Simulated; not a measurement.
# C8Mo16, a composed functional: a self-consistent calculation at fixed positions

Program: an electronic-structure code (development build), plane waves with its own PAW datasets. The cell is a slab in vacuum. It was generated, and needn't be a real material.

## Input

Lengths are in Å, energies in eV and positions fractional. Keys for the starting density, mixing and convergence are left out.

```yaml
crystal:
  lattice:
    - [5.989932, 0.0, 0.0]
    - [-0.004979, 6.95898, 0.0]
    - [0.0, 0.0, 23.06657408]
  atoms:
    - { symbol: C, position: [0.375539, 0.369682, 0.38635212] }
    - { symbol: C, position: [0.357064, 0.833065, 0.53760056] }
    - { symbol: C, position: [0.106818, 0.857285, 0.39173916] }
    - { symbol: C, position: [0.144214, 0.308452, 0.53958868] }
    - { symbol: C, position: [0.610394, 0.09017, 0.46215437] }
    - { symbol: C, position: [0.641047, 0.573867, 0.61456782] }
    - { symbol: C, position: [0.896537, 0.56674, 0.46758313] }
    - { symbol: C, position: [0.88405, 0.01177, 0.61114356] }
    - { symbol: Mo, position: [0.153277, 0.39275, 0.44412207] }
    - { symbol: Mo, position: [0.099642, 0.83234, 0.60029871] }
    - { symbol: Mo, position: [0.382019, 0.666473, 0.37433257] }
    - { symbol: Mo, position: [0.337952, 0.104246, 0.51876676] }
    - { symbol: Mo, position: [0.361897, 0.081312, 0.39535858] }
    - { symbol: Mo, position: [0.37589, 0.518898, 0.55163504] }
    - { symbol: Mo, position: [0.097579, 0.808026, 0.46627957] }
    - { symbol: Mo, position: [0.087459, 0.230582, 0.62345883] }
    - { symbol: Mo, position: [0.84819, 0.096009, 0.4041021] }
    - { symbol: Mo, position: [0.844024, 0.519499, 0.54982272] }
    - { symbol: Mo, position: [0.622491, 0.830532, 0.47694491] }
    - { symbol: Mo, position: [0.626233, 0.255439, 0.63150141] }
    - { symbol: Mo, position: [0.617672, 0.402877, 0.45489169] }
    - { symbol: Mo, position: [0.640158, 0.865794, 0.60046631] }
    - { symbol: Mo, position: [0.896951, 0.66524, 0.36849859] }
    - { symbol: Mo, position: [0.893656, 0.082038, 0.52612032] }
kpoints:
  mp_grid: { grid: [3, 3, 1], shift: [0.0, 0.0, 0.0] }
magnetization:
  spin_polarized: false
scf:
  occupations: { method: cold, width: 0.1827 }
  lower_state_search: "off"
hamiltonian:
  pseudopotentials: { kind: paw }
  xc: { exchange: { rpw86: 0.49, rpbe: 0.51 }, correlation: lda }
efield:
  axis: 3
  dipole_correction: true
  amplitude: -0.176
basis:
  ecutwfc: 420
```

## Result

- Free energy: -82465.3230 eV per cell, -3436.0551 eV per atom (its zero depends on the PAW datasets)
- Energy extrapolated to zero smearing: -82465.3194 eV per cell
- Valence electrons: 256
- k-points at the start of the run: 5
- Spin: not polarised

Electrons near each atom are the smooth valence density's integral over a sphere (radii in Å: C 1.06, Mo 1.40). The spheres may overlap, only waves up to 11 Å⁻¹ are summed, and the values aren't ionic charges.

| Atom | Electrons |
|---|---|
| C 1 | 4.15 |
| C 2 | 4.23 |
| C 3 | 4.53 |
| C 4 | 4.35 |
| C 5 | 4.52 |
| C 6 | 3.95 |
| C 7 | 4.29 |
| C 8 | 4.76 |
| Mo 9 | 13.24 |
| Mo 10 | 13.12 |
| Mo 11 | 12.70 |
| Mo 12 | 13.50 |
| Mo 13 | 12.92 |
| Mo 14 | 12.91 |
| Mo 15 | 13.54 |
| Mo 16 | 12.93 |
| Mo 17 | 12.85 |
| Mo 18 | 13.17 |
| Mo 19 | 13.27 |
| Mo 20 | 12.49 |
| Mo 21 | 13.03 |
| Mo 22 | 13.31 |
| Mo 23 | 12.74 |
| Mo 24 | 13.22 |

Long-wave Fourier components of the smooth valence density, as its integral over the cell times exp(-iG·r), in electrons:

| h k l | d, Å | Re | Im |
|---|---|---|---|
| 0 0 1 | 23.067 | -218 | -0.77 |
| 0 0 2 | 11.533 | 124 | 1.37 |
| 0 0 3 | 7.689 | -24.2 | -1.71 |
| 0 1 0 | 6.959 | 11.0 | 1.41 |
| 0 1 1 | 6.662 | 3.22 | 4.80 |
| 0 1 -1 | 6.662 | -22.3 | -6.82 |
| 1 0 0 | 5.990 | 4.83 | 1.93 |
| 0 1 2 | 5.958 | -8.06 | -7.00 |
| 0 1 -2 | 5.958 | 18.9 | 6.95 |
| 1 0 1 | 5.798 | -13.4 | 0.92 |
| 1 0 -1 | 5.798 | 5.45 | -2.91 |
| 0 0 4 | 5.767 | -38.2 | 1.87 |
| 1 0 2 | 5.316 | 14.7 | -4.34 |
| 1 0 -2 | 5.316 | -11.2 | 2.49 |

This state isn't known to be the ground state.
